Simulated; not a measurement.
# ScSi, a composed functional: a self-consistent calculation at fixed positions

Program: an electronic-structure code (development build), plane waves with its own PAW datasets. The cell is a known structure type with other elements put in, at an estimated volume. It was generated, and needn't be a real material.

## Input

Lengths are in Å, energies in eV and positions fractional. Keys for the starting density, mixing and convergence are left out.

```yaml
crystal:
  lattice:
    - [3.355467, 0.0, 0.0]
    - [0.0, 3.355467, 0.0]
    - [0.0, 0.0, 3.355467]
  atoms:
    - { symbol: Sc, position: [0.5, 0.5, 0.5] }
    - { symbol: Si, position: [0.0, 0.0, 0.0] }
kpoints:
  mp_grid: { grid: [5, 5, 5], shift: [0.0, 0.0, 0.0] }
magnetization:
  spin_polarized: false
scf:
  occupations: { method: cold, width: 0.1926 }
  lower_state_search: "off"
hamiltonian:
  pseudopotentials: { kind: paw }
  xc: { exchange: r2scan, correlation: pbe }
basis:
  ecutwfc: 500
```

## Result

- Free energy: -2780.3065 eV per cell, -1390.1533 eV per atom (its zero depends on the PAW datasets)
- Energy extrapolated to zero smearing: -2780.3029 eV per cell
- Valence electrons: 15
- k-points at the start of the run: 10
- Spin: not polarised

Electrons near each atom are the smooth valence density's integral over a sphere (radii in Å: Sc 1.40, Si 1.40). The spheres may overlap, only waves up to 11 Å⁻¹ are summed, and the values aren't ionic charges.

| Atom | Electrons |
|---|---|
| Sc 1 | 9.50 |
| Si 2 | 3.25 |

Long-wave Fourier components of the smooth valence density, as its integral over the cell times exp(-iG·r), in electrons:

| h k l | d, Å | Re | Im |
|---|---|---|---|
| 0 0 1 | 3.356 | -5.40 | 0.00 |
| 0 1 0 | 3.356 | -5.40 | 0.00 |
| 1 0 0 | 3.356 | -5.40 | 0.00 |
| 0 1 1 | 2.373 | 5.33 | 0.00 |
| 0 1 -1 | 2.373 | 5.33 | 0.00 |
| 1 0 1 | 2.373 | 5.33 | 0.00 |
| 1 0 -1 | 2.373 | 5.33 | 0.00 |
| 1 1 0 | 2.373 | 5.33 | 0.00 |
| 1 -1 0 | 2.373 | 5.33 | 0.00 |
| 1 1 1 | 1.937 | -4.04 | 0.00 |
| 1 1 -1 | 1.937 | -4.04 | 0.00 |
| 1 -1 1 | 1.937 | -4.04 | 0.00 |
| 1 -1 -1 | 1.937 | -4.04 | 0.00 |
| 0 0 2 | 1.678 | 2.91 | 0.00 |

This state isn't known to be the ground state.
